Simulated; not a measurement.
# F12Ni2Pt2, a composed functional: a self-consistent calculation at fixed positions

Program: an electronic-structure code (development build), plane waves with its own PAW datasets. The cell is a known structure type with other elements put in, at an estimated volume. It was generated, and needn't be a real material.

## Input

Lengths are in Å, energies in eV and positions fractional. Keys for the starting density, mixing and convergence are left out.

```yaml
crystal:
  lattice:
    - [2.43344, 4.303014, 0.0]
    - [-4.952963, 0.0, 0.0]
    - [-2.366271, -1.38162, 9.228029]
  atoms:
    - { symbol: F, position: [0.3632, 0.2519, 0.1264] }
    - { symbol: F, position: [0.6368, 0.7481, 0.8736] }
    - { symbol: Ni, position: [0.0, 0.0, 0.0] }
    - { symbol: Ni, position: [0.5, 0.5, 0.5] }
    - { symbol: F, position: [0.7091, 0.9583, 0.1262] }
    - { symbol: F, position: [0.2909, 0.0417, 0.8738] }
    - { symbol: F, position: [0.4627, 0.8554, 0.3741] }
    - { symbol: F, position: [0.5373, 0.1446, 0.6259] }
    - { symbol: F, position: [0.999, 0.5848, 0.1287] }
    - { symbol: F, position: [0.001, 0.4152, 0.8713] }
    - { symbol: F, position: [0.0893, 0.196, 0.3709] }
    - { symbol: F, position: [0.9107, 0.804, 0.6291] }
    - { symbol: F, position: [0.7561, 0.4943, 0.3735] }
    - { symbol: F, position: [0.2439, 0.5057, 0.6265] }
    - { symbol: Pt, position: [0.7305, 0.2236, 0.25] }
    - { symbol: Pt, position: [0.2695, 0.7764, 0.75] }
kpoints:
  mp_grid: { grid: [4, 4, 2], shift: [0.5, 0.0, 0.0] }
magnetization:
  spin_polarized: false
scf:
  occupations: { method: gaussian, width: 0.0902 }
  lower_state_search: "off"
hamiltonian:
  pseudopotentials: { kind: paw }
  xc: { exchange: rpw86, correlation: pbe }
basis:
  ecutwfc: 420
```

## Result

- Free energy: -46708.7505 eV per cell, -2919.2969 eV per atom (its zero depends on the PAW datasets)
- Energy extrapolated to zero smearing: -46708.6760 eV per cell
- Valence electrons: 156
- k-points at the start of the run: 16
- Spin: not polarised

Electrons near each atom are the smooth valence density's integral over a sphere (radii in Å: F 0.96, Ni 1.38, Pt 1.40). The spheres may overlap, only waves up to 11 Å⁻¹ are summed, and the values aren't ionic charges.

| Atom | Electrons |
|---|---|
| F 1 | 6.72 |
| F 2 | 6.72 |
| Ni 3 | 17.59 |
| Ni 4 | 17.61 |
| F 5 | 6.72 |
| F 6 | 6.72 |
| F 7 | 6.72 |
| F 8 | 6.72 |
| F 9 | 6.71 |
| F 10 | 6.71 |
| F 11 | 6.71 |
| F 12 | 6.71 |
| F 13 | 6.72 |
| F 14 | 6.72 |
| Pt 15 | 17.55 |
| Pt 16 | 17.55 |

Long-wave Fourier components of the smooth valence density, as its integral over the cell times exp(-iG·r), in electrons:

| h k l | d, Å | Re | Im |
|---|---|---|---|
| 0 0 2 | 4.614 | 1.18 | 0.00 |
| 0 1 0 | 4.264 | 4.87 | 0.00 |
| 1 0 0 | 4.256 | -3.12 | 0.00 |
| 1 -1 -1 | 4.216 | -1.86 | 0.00 |
| 0 1 1 | 4.109 | 1.74 | 0.00 |
| 1 0 -1 | 4.102 | 1.75 | 0.00 |
| 1 -1 0 | 4.097 | 1.91 | 0.00 |
| 0 1 -1 | 3.670 | 58.0 | 0.00 |
| 1 0 1 | 3.664 | 58.4 | 0.00 |
| 1 -1 -2 | 3.617 | 57.7 | 0.00 |
| 1 -1 1 | 3.403 | 1.83 | 0.00 |
| 0 1 2 | 3.391 | -4.08 | 0.00 |
| 1 0 -2 | 3.388 | 2.31 | 0.00 |
| 0 0 3 | 3.076 | 0.02 | 0.00 |

This state isn't known to be the ground state.
